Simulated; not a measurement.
# HoGe3, a composed functional: a self-consistent calculation at fixed positions

Program: an electronic-structure code (development build), plane waves with its own PAW datasets. The cell is a known structure type with other elements put in, at an estimated volume. It was generated, and needn't be a real material.

## Input

Lengths are in Å, energies in eV and positions fractional. Keys for the starting density, mixing and convergence are left out.

```yaml
crystal:
  lattice:
    - [4.11874114, 0.0, 0.0]
    - [0.0, 4.11874114, 0.0]
    - [0.0, 0.0, 4.11874114]
  atoms:
    - { symbol: Ho, position: [0.0, 0.0, 0.0], spin: 4.0 }
    - { symbol: Ge, position: [0.0, 0.5, 0.5] }
    - { symbol: Ge, position: [0.5, 0.0, 0.5] }
    - { symbol: Ge, position: [0.5, 0.5, 0.0] }
kpoints:
  mp_grid: { grid: [5, 5, 5], shift: [0, 0, 0] }
magnetization:
  spin_polarized: true
scf:
  occupations: { method: fermi_dirac }
hamiltonian:
  pseudopotentials: { kind: paw }
  xc: { exchange: pbe, correlation: pbe, exx: { coeff: 0.27 } }
basis:
  ecutwfc: 420
```

## Result

- Free energy: -24206.6467 eV per cell, -6051.6617 eV per atom (its zero depends on the PAW datasets)
- Energy extrapolated to zero smearing: -24206.6341 eV per cell
- Valence electrons: 63
- k-points at the start of the run: 10
- Spin: collinear
- Total spin moment of the cell: about 3.8 μB

Electrons near each atom are the smooth valence density's integral over a sphere (radii in Å: Ho 1.40, Ge 1.40). The spheres may overlap, only waves up to 11 Å⁻¹ are summed, and the values aren't ionic charges. The spin moments are the program's own, from other spheres that don't overlap.

| Atom | Electrons | Spin moment, μB |
|---|---|---|
| Ho 1 | 18.99 | 3.99 |
| Ge 2 | 12.97 | -0.05 |
| Ge 3 | 12.97 | -0.05 |
| Ge 4 | 12.97 | -0.05 |

Long-wave Fourier components of the smooth valence density, as the integral over the cell of the density times exp(-iG·r), in electrons:

| h k l | d, Å | Re | Im |
|---|---|---|---|
| 0 0 1 | 4.119 | 4.88 | 0.00 |
| 0 1 0 | 4.119 | 4.88 | 0.00 |
| 1 0 0 | 4.119 | 4.88 | 0.00 |
| 0 1 1 | 2.912 | 3.55 | 0.00 |
| 0 1 -1 | 2.912 | 3.55 | 0.00 |
| 1 0 1 | 2.912 | 3.55 | 0.00 |
| 1 0 -1 | 2.912 | 3.55 | 0.00 |
| 1 1 0 | 2.912 | 3.55 | 0.00 |
| 1 -1 0 | 2.912 | 3.55 | 0.00 |
| 1 1 1 | 2.378 | 36.0 | 0.00 |
| 1 1 -1 | 2.378 | 36.0 | 0.00 |
| 1 -1 1 | 2.378 | 36.0 | 0.00 |
| 1 -1 -1 | 2.378 | 36.0 | 0.00 |
| 0 0 2 | 2.059 | 31.8 | 0.00 |

This state isn't known to be the ground state. A hybrid can settle in a wrong state on a partly filled d or f shell, so these values are doubtful.
